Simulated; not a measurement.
# S8Ag4Cd2Ge2, r2SCAN: a self-consistent calculation at fixed positions

Program: an electronic-structure code (development build), plane waves with its own PAW datasets. The cell is a known structure type with other elements put in, then strained and with its atoms displaced. It was generated, and needn't be a real material.

## Input

Lengths are in Å, energies in eV and positions fractional. Keys for the starting density, mixing and convergence are left out.

```yaml
crystal:
  lattice:
    - [7.914365, 0.224854, 0.008651]
    - [0.191617, 6.558484, 0.122291]
    - [0.007085, 0.117515, 6.393798]
  atoms:
    - { symbol: S, position: [0.210337, 0.351567, 0.353778] }
    - { symbol: S, position: [0.284376, 0.667726, 0.877159] }
    - { symbol: S, position: [0.771744, 0.357364, 0.344285] }
    - { symbol: S, position: [0.727531, 0.641251, 0.89254] }
    - { symbol: S, position: [0.985896, 0.216746, 0.796721] }
    - { symbol: S, position: [0.507695, 0.79045, 0.338334] }
    - { symbol: Ag, position: [0.274717, 0.313941, 0.016525] }
    - { symbol: Ag, position: [0.284476, 0.689963, 0.48158] }
    - { symbol: Ag, position: [0.764346, 0.310102, 0.027659] }
    - { symbol: Ag, position: [0.749978, 0.685239, 0.524813] }
    - { symbol: S, position: [0.991592, 0.854104, 0.416904] }
    - { symbol: S, position: [0.491751, 0.130145, 0.904459] }
    - { symbol: Cd, position: [0.005478, 0.868674, 0.030159] }
    - { symbol: Cd, position: [0.48238, 0.166696, 0.501388] }
    - { symbol: Ge, position: [0.014334, 0.162306, 0.493034] }
    - { symbol: Ge, position: [0.492926, 0.827574, 0.96681] }
kpoints:
  mp_grid: { grid: [3, 3, 3], shift: [0.5, 0.0, 0.0] }
magnetization:
  spin_polarized: false
scf:
  occupations: { method: fermi_dirac }
  lower_state_search: "off"
hamiltonian:
  pseudopotentials: { kind: paw }
  xc: r2scan
basis:
  ecutwfc: 500
```

## Result

- Free energy: -62806.4942 eV per cell, -3925.4059 eV per atom (its zero depends on the PAW datasets)
- Energy extrapolated to zero smearing: -62806.4938 eV per cell
- Valence electrons: 192
- k-points at the start of the run: 14
- Spin: not polarised

Electrons near each atom are the smooth valence density's integral over a sphere (radii in Å: S 1.32, Ag 1.40, Cd 1.40, Ge 1.40). The spheres may overlap, only waves up to 11 Å⁻¹ are summed, and the values aren't ionic charges.

| Atom | Electrons |
|---|---|
| S 1 | 5.60 |
| S 2 | 5.55 |
| S 3 | 5.69 |
| S 4 | 5.55 |
| S 5 | 5.69 |
| S 6 | 5.70 |
| Ag 7 | 18.46 |
| Ag 8 | 18.42 |
| Ag 9 | 18.59 |
| Ag 10 | 18.37 |
| S 11 | 5.62 |
| S 12 | 5.82 |
| Cd 13 | 18.59 |
| Cd 14 | 18.61 |
| Ge 15 | 13.68 |
| Ge 16 | 13.69 |

Long-wave Fourier components of the smooth valence density, as its integral over the cell times exp(-iG·r), in electrons:

| h k l | d, Å | Re | Im |
|---|---|---|---|
| 1 0 0 | 7.904 | -4.80 | -2.88 |
| 0 1 0 | 6.547 | 4.52 | -1.40 |
| 0 0 1 | 6.391 | -0.45 | -5.96 |
| 1 1 0 | 5.191 | 3.37 | -3.63 |
| 1 0 1 | 4.971 | 3.77 | -3.37 |
| 1 0 -1 | 4.968 | 9.07 | 6.50 |
| 1 -1 0 | 4.905 | 6.02 | -2.74 |
| 0 1 1 | 4.660 | -2.54 | -9.84 |
| 0 1 -1 | 4.491 | 5.23 | -12.7 |
| 1 1 1 | 4.089 | 12.9 | -4.50 |
| 1 1 -1 | 3.972 | 3.32 | 9.91 |
| 2 0 0 | 3.952 | -3.82 | 15.6 |
| 1 -1 -1 | 3.943 | 2.94 | -1.56 |
| 1 -1 1 | 3.841 | -1.45 | -0.43 |

This state isn't known to be the ground state.
